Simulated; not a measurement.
# Mo4V4O16, a composed functional: a self-consistent calculation at fixed positions

Program: an electronic-structure code (development build), plane waves with its own PAW datasets. The cell is a slab in vacuum. It was generated, and needn't be a real material.

## Input

Lengths are in Å, energies in eV and positions fractional. Keys for the starting density, mixing and convergence are left out.

```yaml
crystal:
  lattice:
    - [4.684334, 0.0, 0.0]
    - [0.12549, -7.547865, 0.0]
    - [0.0, 0.0, 14.628459]
  atoms:
    - { symbol: Mo, position: [0.033045, 0.595444, 0.242142] }
    - { symbol: Mo, position: [0.008539, 0.02316, 0.499893] }
    - { symbol: Mo, position: [0.973058, 0.181931, 0.209625] }
    - { symbol: Mo, position: [0.02981, 0.583998, 0.454998] }
    - { symbol: V, position: [0.504837, 0.880754, 0.112414] }
    - { symbol: V, position: [0.530221, 0.31574, 0.371199] }
    - { symbol: V, position: [0.511808, 0.475272, 0.078323] }
    - { symbol: V, position: [0.537989, 0.898598, 0.33493] }
    - { symbol: O, position: [0.785404, 0.921595, 0.008289] }
    - { symbol: O, position: [0.788629, 0.342172, 0.266315] }
    - { symbol: O, position: [0.238891, 0.061003, 0.116198] }
    - { symbol: O, position: [0.239655, 0.507161, 0.359179] }
    - { symbol: O, position: [0.23982, 0.412059, 0.180133] }
    - { symbol: O, position: [0.253693, 0.83378, 0.4306] }
    - { symbol: O, position: [0.795641, 0.267784, 0.08604] }
    - { symbol: O, position: [0.787362, 0.700196, 0.343819] }
    - { symbol: O, position: [0.734772, 0.618512, 0.151552] }
    - { symbol: O, position: [0.788345, 0.073457, 0.411557] }
    - { symbol: O, position: [0.277712, 0.764081, 0.233445] }
    - { symbol: O, position: [0.278796, 0.217873, 0.487611] }
    - { symbol: O, position: [0.258079, 0.70163, 0.039597] }
    - { symbol: O, position: [0.259023, 0.126888, 0.291299] }
    - { symbol: O, position: [0.739483, 0.982333, 0.225354] }
    - { symbol: O, position: [0.769303, 0.412564, 0.470298] }
kpoints:
  mp_grid: { grid: [4, 3, 1], shift: [0.5, 0.5, 0.0] }
magnetization:
  spin_polarized: false
scf:
  occupations: { method: fermi_dirac, width: 0.0597 }
  lower_state_search: "off"
hamiltonian:
  pseudopotentials: { kind: paw }
  xc: { exchange: r2scan, correlation: pbe }
basis:
  ecutwfc: 500
```

## Result

- Free energy: -40625.3800 eV per cell, -1692.7242 eV per atom (its zero depends on the PAW datasets)
- Energy extrapolated to zero smearing: -40625.2585 eV per cell
- Valence electrons: 204
- k-points at the start of the run: 6
- Spin: not polarised

Electrons near each atom are the smooth valence density's integral over a sphere (radii in Å: Mo 1.40, V 1.40, O 0.95). The spheres may overlap, only waves up to 11 Å⁻¹ are summed, and the values aren't ionic charges.

| Atom | Electrons |
|---|---|
| Mo 1 | 13.61 |
| Mo 2 | 13.21 |
| Mo 3 | 13.86 |
| Mo 4 | 13.23 |
| V 5 | 12.32 |
| V 6 | 12.32 |
| V 7 | 12.22 |
| V 8 | 12.53 |
| O 9 | 5.35 |
| O 10 | 5.98 |
| O 11 | 5.66 |
| O 12 | 5.89 |
| O 13 | 5.78 |
| O 14 | 5.69 |
| O 15 | 5.58 |
| O 16 | 5.77 |
| O 17 | 5.76 |
| O 18 | 5.88 |
| O 19 | 5.84 |
| O 20 | 5.60 |
| O 21 | 5.48 |
| O 22 | 5.75 |
| O 23 | 5.80 |
| O 24 | 5.76 |

Long-wave Fourier components of the smooth valence density, as its integral over the cell times exp(-iG·r), in electrons:

| h k l | d, Å | Re | Im |
|---|---|---|---|
| 0 0 1 | 14.629 | -19.3 | -124 |
| 0 1 0 | 7.548 | 1.25 | 0.85 |
| 0 0 2 | 7.314 | 2.91 | 0.92 |
| 0 1 1 | 6.708 | -2.21 | 13.5 |
| 0 1 -1 | 6.708 | -2.18 | 5.63 |
| 0 1 2 | 5.253 | 3.37 | 1.13 |
| 0 1 -2 | 5.253 | 4.37 | 3.36 |
| 0 0 3 | 4.876 | -16.5 | -30.6 |
| 1 0 0 | 4.684 | 5.23 | 1.81 |
| 1 0 1 | 4.461 | -19.0 | 6.48 |
| 1 0 -1 | 4.461 | -22.4 | 2.39 |
| 0 1 3 | 4.096 | 2.49 | 17.6 |
| 0 1 -3 | 4.096 | -4.61 | 4.07 |
| 1 1 0 | 4.010 | 3.55 | -0.61 |

This state isn't known to be the ground state.
